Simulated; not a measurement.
# Na, r2SCAN: a self-consistent calculation at fixed positions

Program: an electronic-structure code (development build), plane waves with its own PAW datasets. The cell is a known structure type with other elements put in, at an estimated volume. It was generated, and needn't be a real material.

## Input

Lengths are in Å, energies in eV and positions fractional. Keys for the starting density, mixing and convergence are left out.

```yaml
crystal:
  lattice:
    - [0.0, 2.597347, 2.597347]
    - [2.597347, 0.0, 2.597347]
    - [2.597347, 2.597347, 0.0]
  atoms:
    - { symbol: Na, position: [0.0, 0.0, 0.0] }
kpoints:
  mp_grid: { grid: [6, 6, 6], shift: [0.0, 0.0, 0.0] }
magnetization:
  spin_polarized: false
scf:
  occupations: { method: cold, width: 0.0221 }
  lower_state_search: "off"
hamiltonian:
  pseudopotentials: { kind: paw }
  xc: r2scan
basis:
  ecutwfc: 500
```

## Result

- Free energy: -1488.5934 eV per cell, -1488.5934 eV per atom (its zero depends on the PAW datasets)
- Energy extrapolated to zero smearing: -1488.5932 eV per cell
- Valence electrons: 9
- k-points at the start of the run: 16
- Spin: not polarised

Electrons near each atom are the smooth valence density's integral over a sphere (radii in Å: Na 1.40). The spheres may overlap, only waves up to 11 Å⁻¹ are summed, and the values aren't ionic charges.

| Atom | Electrons |
|---|---|
| Na 1 | 8.22 |

Long-wave Fourier components of the smooth valence density, as its integral over the cell times exp(-iG·r), in electrons:

| h k l | d, Å | Re | Im |
|---|---|---|---|
| 0 0 1 | 2.999 | 6.62 | 0.00 |
| 0 1 0 | 2.999 | 6.62 | 0.00 |
| 1 0 0 | 2.999 | 6.62 | 0.00 |
| 1 1 1 | 2.999 | 6.62 | 0.00 |
| 0 1 1 | 2.597 | 6.25 | 0.00 |
| 1 0 1 | 2.597 | 6.25 | 0.00 |
| 1 1 0 | 2.597 | 6.25 | 0.00 |
| 0 1 -1 | 1.837 | 4.99 | 0.00 |
| 1 0 -1 | 1.837 | 4.99 | 0.00 |
| 1 1 2 | 1.837 | 4.99 | 0.00 |
| 1 2 1 | 1.837 | 4.99 | 0.00 |
| 1 -1 0 | 1.837 | 4.99 | 0.00 |
| 2 1 1 | 1.837 | 4.99 | 0.00 |
| 0 1 2 | 1.566 | 4.23 | 0.00 |

This state isn't known to be the ground state.
